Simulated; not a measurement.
# Fe4Yb, PBEsol: a self-consistent calculation at fixed positions

Program: an electronic-structure code (development build), plane waves with its own PAW datasets. The cell is a crystal's, with a point defect. It was generated, and needn't be a real material.

## Input

Lengths are in Å, energies in eV and positions fractional. Keys for the starting density, mixing and convergence are left out.

```yaml
crystal:
  lattice:
    - [0.08762, 3.374798, 3.623667]
    - [3.79294, -0.08966, 3.800946]
    - [3.636777, 3.395914, 0.066503]
  atoms:
    - { symbol: Fe, position: [0.628534, 0.627098, 0.617752] }
    - { symbol: Fe, position: [0.130586, 0.588668, 0.666523] }
    - { symbol: Fe, position: [0.625291, 0.613613, 0.14758] }
    - { symbol: Fe, position: [0.643342, 0.119893, 0.655308] }
    - { symbol: Yb, position: [0.964567, 0.012612, 0.992251] }
kpoints:
  mp_grid: { grid: [5, 4, 5], shift: [0.5, 0.0, 0.5] }
magnetization:
  spin_polarized: false
scf:
  occupations: { method: fermi_dirac, width: 0.0321 }
  lower_state_search: "off"
hamiltonian:
  pseudopotentials: { kind: paw }
  xc: pbesol
basis:
  ecutwfc: 420
```

## Result

- Free energy: -31466.2786 eV per cell, -6293.2557 eV per atom (its zero depends on the PAW datasets)
- Energy extrapolated to zero smearing: -31466.2445 eV per cell
- Valence electrons: 88
- k-points at the start of the run: 51
- Spin: not polarised

Electrons near each atom are the smooth valence density's integral over a sphere (radii in Å: Fe 1.40, Yb 1.40). The spheres may overlap, only waves up to 11 Å⁻¹ are summed, and the values aren't ionic charges.

| Atom | Electrons |
|---|---|
| Fe 1 | 15.63 |
| Fe 2 | 15.63 |
| Fe 3 | 15.64 |
| Fe 4 | 15.63 |
| Yb 5 | 22.12 |

Long-wave Fourier components of the smooth valence density, as its integral over the cell times exp(-iG·r), in electrons:

| h k l | d, Å | Re | Im |
|---|---|---|---|
| 0 1 0 | 4.300 | -1.69 | 14.7 |
| 1 1 1 | 4.156 | -3.46 | -10.6 |
| 0 0 1 | 4.070 | 3.25 | 21.5 |
| 1 0 0 | 4.037 | 1.01 | 23.6 |
| 1 1 0 | 3.672 | 17.0 | 2.38 |
| 0 1 1 | 3.664 | 21.0 | -0.71 |
| 1 0 1 | 3.429 | 18.8 | 4.63 |
| 1 2 1 | 2.684 | 15.3 | 5.94 |
| 0 1 -1 | 2.545 | 13.9 | -2.09 |
| 1 -1 0 | 2.526 | 14.4 | 7.62 |
| 1 0 -1 | 2.512 | 14.8 | -1.05 |
| 1 1 2 | 2.482 | 12.7 | -2.73 |
| 2 1 1 | 2.469 | 12.4 | 2.37 |
| 1 2 0 | 2.264 | 29.5 | 12.2 |

This state isn't known to be the ground state.
